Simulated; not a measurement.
# CoMn, PBEsol: a self-consistent calculation at fixed positions

Program: an electronic-structure code (development build), plane waves with its own PAW datasets. The cell is a known structure type with other elements put in, at an estimated volume, with no exact symmetry. It was generated, and needn't be a real material.

## Input

Lengths are in Å, energies in eV and positions fractional. Keys for the starting density, mixing and convergence are left out.

```yaml
crystal:
  lattice:
    - [2.50552522, 0.06721605, -0.09168886]
    - [-1.26838704, 2.25010119, 0.16026506]
    - [0.02682161, -0.07885334, 4.06378461]
  atoms:
    - { symbol: Co, position: [0.346944572, 0.678980879, 0.260961404], spin: 2.45, spin_axis: [0.87384, 0.22288, -0.43213] }
    - { symbol: Mn, position: [0.683109087, 0.324239006, 0.736590805], spin: 3.68, spin_axis: [0.56663, 0.12878, -0.81384] }
kpoints:
  mp_grid: { grid: [8, 8, 5], shift: [0.5, 0.0, 0.0] }
magnetization:
  noncollinear: true
  spin_orbit: false
scf:
  occupations: { method: fermi_dirac }
hamiltonian:
  pseudopotentials: { kind: paw }
  xc: pbesol
basis:
  ecutwfc: 420
```

## Result

The moments were held by a constraint that the input above leaves out: spin_locking {"lock_directions": true}.

- Free energy: -8961.4167 eV per cell, -4480.7084 eV per atom (its zero depends on the PAW datasets)
- Energy extrapolated to zero smearing: -8961.3640 eV per cell
- Valence electrons: 32
- k-points at the start of the run: 160
- Spin: spinor wavefunctions
- Total spin moment of the cell: about (0.3, 0.1, -0.1) μB

Electrons near each atom are the smooth valence density's integral over a sphere (radii in Å: Co 1.39, Mn 1.40). The spheres may overlap, only waves up to 11 Å⁻¹ are summed, and the values aren't ionic charges. The spin moments are the program's own, under a smooth weight round each atom that overlaps its neighbours', so an atom can show some of a neighbour's spin and they needn't add up to the total.

| Atom | Electrons | Spin moment (x, y, z), μB |
|---|---|---|
| Co 1 | 16.96 | 0.30, 0.08, -0.15 |
| Mn 2 | 14.86 | -0.01, 0.00, 0.00 |

Long-wave Fourier components of the smooth valence density, as its integral over the cell times exp(-iG·r), in electrons:

| h k l | d, Å | Re | Im |
|---|---|---|---|
| 0 0 1 | 4.061 | -2.01 | -2.16 |
| 0 1 0 | 2.285 | -8.36 | 2.02 |
| 1 0 0 | 2.216 | -9.25 | -1.01 |
| 1 -1 0 | 2.180 | -10.1 | 2.64 |
| 0 0 2 | 2.030 | -17.0 | 0.06 |
| 0 1 1 | 2.019 | 15.8 | 0.74 |
| 0 1 -1 | 1.966 | -14.3 | -0.81 |
| 1 -1 -1 | 1.955 | -13.0 | -0.12 |
| 1 0 -1 | 1.955 | 14.8 | -2.41 |
| 1 0 1 | 1.935 | -13.4 | 2.33 |
| 1 -1 1 | 1.888 | 13.9 | -0.03 |
| 0 1 2 | 1.542 | 3.80 | -1.79 |
| 1 -1 -2 | 1.518 | 8.31 | -2.22 |
| 1 0 -2 | 1.506 | 4.52 | 1.28 |
